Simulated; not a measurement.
# Ba2Ga2HSn2, r2SCAN: a self-consistent calculation at fixed positions

Program: an electronic-structure code (development build), plane waves with its own PAW datasets. The cell is a crystal's, with a point defect. It was generated, and needn't be a real material. It carries a charge of +1 e.

## Input

Lengths are in Å, energies in eV and positions fractional. Keys for the starting density, mixing and convergence are left out.

```yaml
crystal:
  lattice:
    - [4.797547, -0.005156, -5.341791]
    - [-2.21512, 4.110502, 0.161879]
    - [4.510711, 0.263682, 5.094966]
  atoms:
    - { symbol: Ba, position: [0.004627, 0.970691, 0.981361] }
    - { symbol: Ba, position: [0.50957, 0.047341, 0.530922] }
    - { symbol: Ga, position: [0.040353, 0.340157, 0.622788] }
    - { symbol: Ga, position: [0.54099, 0.378302, 0.132239] }
    - { symbol: H, position: [0.891035, 0.26897, 0.757665] }
    - { symbol: Sn, position: [0.43391, 0.663518, 0.88117] }
    - { symbol: Sn, position: [0.910852, 0.686421, 0.405626] }
kpoints:
  mp_grid: { grid: [3, 4, 3], shift: [0.0, 0.5, 0.5] }
magnetization:
  spin_polarized: false
scf:
  occupations: { method: fermi_dirac, width: 0.0128 }
  lower_state_search: "off"
hamiltonian:
  pseudopotentials: { kind: paw }
  xc: r2scan
total_charge: 1
basis:
  ecutwfc: 500
```

## Result

- Free energy: -31614.3260 eV per cell, -4516.3323 eV per atom (its zero depends on the PAW datasets)
- Energy extrapolated to zero smearing: -31614.3259 eV per cell
- Valence electrons: 74
- k-points at the start of the run: 18
- Spin: not polarised

Electrons near each atom are the smooth valence density's integral over a sphere (radii in Å: Ba 1.40, Ga 1.40, H 0.66, Sn 1.40). The spheres may overlap, only waves up to 11 Å⁻¹ are summed, and the values aren't ionic charges.

| Atom | Electrons |
|---|---|
| Ba 1 | 7.29 |
| Ba 2 | 7.30 |
| Ga 3 | 12.18 |
| Ga 4 | 11.85 |
| H 5 | 0.74 |
| Sn 6 | 12.25 |
| Sn 7 | 12.24 |

Long-wave Fourier components of the smooth valence density, as the integral over the cell of the density times exp(-iG·r), in electrons:

| h k l | d, Å | Re | Im |
|---|---|---|---|
| 1 0 0 | 6.576 | -0.06 | 2.50 |
| 0 0 1 | 6.423 | -1.50 | 4.26 |
| 1 0 -1 | 5.208 | -27.9 | -8.37 |
| 1 -1 0 | 4.366 | 4.73 | -0.82 |
| 0 1 0 | 4.166 | -12.3 | 0.77 |
| 1 0 1 | 4.157 | -8.61 | -0.83 |
| 0 1 -1 | 4.139 | -2.60 | 0.72 |
| 1 -1 1 | 3.962 | -10.7 | -4.51 |
| 1 -1 -1 | 3.339 | 36.6 | 8.38 |
| 2 0 0 | 3.288 | 34.6 | 5.13 |
| 2 -1 0 | 3.269 | 11.9 | 3.42 |
| 2 0 -1 | 3.232 | 1.63 | -4.11 |
| 0 0 2 | 3.211 | 9.75 | -2.69 |
| 1 0 -2 | 3.176 | 3.51 | -0.47 |

This state isn't known to be the ground state.
